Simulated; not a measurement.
# Ru3B2Th, a composed functional +U: a self-consistent calculation at fixed positions

Program: an electronic-structure code (development build), plane waves with its own PAW datasets. The cell matches entry 4331431 of the Crystallography Open Database, at 1.035 times its volume per atom.

## Input

Lengths are in Å, energies in eV and positions fractional. Keys for the starting density, mixing and convergence are left out.

```yaml
crystal:
  lattice:
    - [5.591027, 0.0, 0.0]
    - [-2.795513, 4.841973, 0.0]
    - [0.0, 0.0, 3.105002]
  atoms:
    - { symbol: Ru, position: [0.5, 0.0, 0.5] }
    - { symbol: Ru, position: [0.5, 0.5, 0.5] }
    - { symbol: Ru, position: [0.0, 0.5, 0.5] }
    - { symbol: B, position: [0.3333, 0.6667, 0.0] }
    - { symbol: B, position: [0.6666, 0.3333, 0.0] }
    - { symbol: Th, position: [0.0, 0.0, 0.0] }
kpoints:
  mp_grid: { grid: [4, 4, 6], shift: [0.0, 0.0, 0.5] }
magnetization:
  spin_polarized: false
scf:
  occupations: { method: fermi_dirac }
  lower_state_search: "off"
hamiltonian:
  pseudopotentials: { kind: paw }
  xc: { exchange: { b88: 0.57, pbe: 0.43 }, correlation: pbe }
  hubbard:
    projectors: all-electron-ortho-atomic
    sites: [{ species: Th, l: f, u_eff: 7.06 }]
basis:
  ecutwfc: 420
```

## Result

- Free energy: -31240.6813 eV per cell, -5206.7802 eV per atom (its zero depends on the PAW datasets)
- Energy extrapolated to zero smearing: -31240.5886 eV per cell
- Valence electrons: 66
- k-points at the start of the run: 21
- Spin: not polarised

Electrons near each atom are the smooth valence density's integral over a sphere (radii in Å: Ru 1.40, B 1.15, Th 1.40). The spheres may overlap, only waves up to 11 Å⁻¹ are summed, and the values aren't ionic charges.

| Atom | Electrons |
|---|---|
| Ru 1 | 15.44 |
| Ru 2 | 15.44 |
| Ru 3 | 15.44 |
| B 4 | 3.01 |
| B 5 | 3.01 |
| Th 6 | 8.59 |

Eigenvalues of the Hubbard occupation matrices (for one spin):

- Th 6 5f: 0.02 0.02 0.02 0.02 0.02 0.02 0.03

Long-wave Fourier components of the smooth valence density, as its integral over the cell times exp(-iG·r), in electrons:

| h k l | d, Å | Re | Im |
|---|---|---|---|
| 0 1 0 | 4.842 | -7.78 | 0.00 |
| 1 0 0 | 4.842 | -7.79 | 0.00 |
| 1 -1 0 | 4.842 | -7.79 | 0.00 |
| 0 0 1 | 3.105 | -23.0 | 0.00 |
| 1 1 0 | 2.796 | -3.54 | 0.00 |
| 1 -2 0 | 2.796 | -3.54 | 0.00 |
| 2 -1 0 | 2.796 | -3.54 | 0.00 |
| 0 1 1 | 2.614 | 9.95 | 0.00 |
| 0 1 -1 | 2.614 | 9.95 | 0.00 |
| 1 0 1 | 2.614 | 9.95 | 0.00 |
| 1 0 -1 | 2.614 | 9.95 | 0.00 |
| 1 -1 1 | 2.614 | 9.95 | 0.00 |
| 1 -1 -1 | 2.614 | 9.95 | 0.00 |
| 0 2 0 | 2.421 | 24.1 | 0.00 |

This state isn't known to be the ground state.
